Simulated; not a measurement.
# IrO6Ba2Ca3Mg4, a composed functional: a self-consistent calculation at fixed positions

Program: an electronic-structure code (development build), plane waves with its own PAW datasets. The cell is a stack of two films. It was generated, and needn't be a real material.

## Input

Lengths are in Å, energies in eV and positions fractional. Keys for the starting density, mixing and convergence are left out.

```yaml
crystal:
  lattice:
    - [6.055787, -0.00076, 0.013295]
    - [3.028552, -5.237204, 0.005998]
    - [0.022665, 0.001279, 10.336189]
  atoms:
    - { symbol: Ir, position: [0.655139, 0.708531, 0.183204] }
    - { symbol: O, position: [0.500731, 0.021932, 0.070019] }
    - { symbol: O, position: [0.94823, 0.564266, 0.061457] }
    - { symbol: O, position: [0.806662, 0.404155, 0.289578] }
    - { symbol: O, position: [0.34276, 0.861189, 0.28186] }
    - { symbol: O, position: [0.501646, 0.55057, 0.064241] }
    - { symbol: O, position: [0.80182, 0.871218, 0.291734] }
    - { symbol: Ba, position: [0.314748, 0.393066, 0.297688] }
    - { symbol: Ba, position: [0.981027, 0.045927, 0.055926] }
    - { symbol: Ca, position: [0.994292, 0.046988, 0.415876] }
    - { symbol: Ca, position: [0.239107, 0.92195, 0.751454] }
    - { symbol: Ca, position: [0.560461, 0.264536, 0.869386] }
    - { symbol: Mg, position: [0.718733, 0.429385, 0.5692] }
    - { symbol: Mg, position: [0.905231, 0.602918, 0.817602] }
    - { symbol: Mg, position: [0.227764, 0.435252, 0.576203] }
    - { symbol: Mg, position: [0.731233, 0.940921, 0.572878] }
kpoints:
  mp_grid: { grid: [4, 4, 2], shift: [0.0, 0.5, 0.0] }
magnetization:
  spin_polarized: false
scf:
  occupations: { method: fermi_dirac }
  lower_state_search: "off"
hamiltonian:
  pseudopotentials: { kind: paw }
  xc:
    exchange: { pbe: { weight: 1.0, kappa: 0.937, mu: 0.2411 } }
    correlation: { pbe: { weight: 1.0, beta: 0.062 } }
basis:
  ecutwfc: 420
```

## Result

- Free energy: -40532.7093 eV per cell, -2533.2943 eV per atom (its zero depends on the PAW datasets)
- Energy extrapolated to zero smearing: -40532.5296 eV per cell
- Valence electrons: 143
- k-points at the start of the run: 16
- Spin: not polarised

Electrons near each atom are the smooth valence density's integral over a sphere (radii in Å: Ir 1.40, O 0.95, Ba 1.40, Ca 1.40, Mg 1.40). The spheres may overlap, only waves up to 11 Å⁻¹ are summed, and the values aren't ionic charges.

| Atom | Electrons |
|---|---|
| Ir 1 | 16.51 |
| O 2 | 5.56 |
| O 3 | 5.57 |
| O 4 | 5.64 |
| O 5 | 5.65 |
| O 6 | 5.56 |
| O 7 | 5.61 |
| Ba 8 | 7.35 |
| Ba 9 | 7.35 |
| Ca 10 | 8.72 |
| Ca 11 | 8.40 |
| Ca 12 | 8.42 |
| Mg 13 | 8.95 |
| Mg 14 | 8.82 |
| Mg 15 | 8.98 |
| Mg 16 | 8.96 |

Long-wave Fourier components of the smooth valence density, as its integral over the cell times exp(-iG·r), in electrons:

| h k l | d, Å | Re | Im |
|---|---|---|---|
| 0 0 1 | 10.336 | 0.92 | -17.8 |
| 1 1 0 | 5.243 | -6.33 | -4.53 |
| 1 0 0 | 5.242 | -2.18 | 22.5 |
| 0 1 0 | 5.237 | -5.33 | 10.3 |
| 0 0 2 | 5.168 | -7.46 | -14.9 |
| 1 1 1 | 4.683 | -20.4 | -3.95 |
| 1 0 1 | 4.683 | -0.33 | 9.12 |
| 0 1 -1 | 4.672 | -13.7 | 11.3 |
| 0 1 1 | 4.671 | 9.05 | 6.43 |
| 1 1 -1 | 4.669 | 6.14 | -9.50 |
| 1 0 -1 | 4.668 | -18.0 | -3.61 |
| 1 0 2 | 3.688 | 11.4 | 14.1 |
| 1 1 2 | 3.687 | 2.46 | 25.0 |
| 0 1 -2 | 3.679 | -10.8 | -23.8 |

This state isn't known to be the ground state.
